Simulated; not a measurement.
# Sn4H4Sm4, r2SCAN: a self-consistent calculation at fixed positions

Program: an electronic-structure code (development build), plane waves with its own PAW datasets. The cell is a known structure type with other elements put in, at an estimated volume. It was generated, and needn't be a real material.

## Input

Lengths are in Å, energies in eV and positions fractional. Keys for the starting density, mixing and convergence are left out.

```yaml
crystal:
  lattice:
    - [6.977779, 0.0, 0.0]
    - [0.0, 4.416244, 0.0]
    - [0.0, 0.0, 7.56839]
  atoms:
    - { symbol: Sn, position: [0.301, 0.25, 0.41] }
    - { symbol: Sn, position: [0.199, 0.75, 0.91] }
    - { symbol: Sn, position: [0.801, 0.25, 0.09] }
    - { symbol: Sn, position: [0.699, 0.75, 0.59] }
    - { symbol: H, position: [0.199, 0.25, 0.09] }
    - { symbol: H, position: [0.301, 0.75, 0.59] }
    - { symbol: H, position: [0.699, 0.25, 0.41] }
    - { symbol: H, position: [0.801, 0.75, 0.91] }
    - { symbol: Sm, position: [0.0, 0.25, 0.7] }
    - { symbol: Sm, position: [0.5, 0.75, 0.2] }
    - { symbol: Sm, position: [0.5, 0.25, 0.8] }
    - { symbol: Sm, position: [0.0, 0.75, 0.3] }
kpoints:
  mp_grid: { grid: [3, 4, 3], shift: [0.5, 0.5, 0.0] }
magnetization:
  spin_polarized: false
scf:
  occupations: { method: fermi_dirac, width: 0.014 }
  lower_state_search: standard
hamiltonian:
  pseudopotentials: { kind: paw }
  xc: r2scan
basis:
  ecutwfc: 500
```

## Result

- Free energy: -57228.9273 eV per cell, -4769.0773 eV per atom (its zero depends on the PAW datasets)
- Energy extrapolated to zero smearing: -57228.9193 eV per cell
- Valence electrons: 124
- k-points at the start of the run: 8
- Spin: not polarised

Electrons near each atom are the smooth valence density's integral over a sphere (radii in Å: Sn 1.40, H 0.66, Sm 1.40). The spheres may overlap, only waves up to 11 Å⁻¹ are summed, and the values aren't ionic charges.

| Atom | Electrons |
|---|---|
| Sn 1 | 12.42 |
| Sn 2 | 12.42 |
| Sn 3 | 12.42 |
| Sn 4 | 12.42 |
| H 5 | 0.50 |
| H 6 | 0.50 |
| H 7 | 0.50 |
| H 8 | 0.50 |
| Sm 9 | 13.79 |
| Sm 10 | 13.79 |
| Sm 11 | 13.79 |
| Sm 12 | 13.79 |

Long-wave Fourier components of the smooth valence density, as its integral over the cell times exp(-iG·r), in electrons:

| h k l | d, Å | Re | Im |
|---|---|---|---|
| 1 0 1 | 5.130 | -2.44 | 0.00 |
| 1 0 -1 | 5.130 | -2.44 | 0.00 |
| 0 1 1 | 3.814 | 17.4 | 0.00 |
| 0 1 -1 | 3.814 | -17.4 | 0.00 |
| 0 0 2 | 3.784 | -16.1 | 0.00 |
| 2 0 0 | 3.489 | 7.59 | 0.00 |
| 1 1 1 | 3.347 | 26.5 | 0.00 |
| 1 1 -1 | 3.347 | 26.5 | 0.00 |
| 1 -1 1 | 3.347 | -26.5 | 0.00 |
| 1 -1 -1 | 3.347 | -26.5 | 0.00 |
| 1 0 2 | 3.326 | 28.2 | 0.00 |
| 1 0 -2 | 3.326 | -28.2 | 0.00 |
| 2 0 1 | 3.168 | 10.2 | 0.00 |
| 2 0 -1 | 3.168 | -10.2 | 0.00 |

This state isn't known to be the ground state.
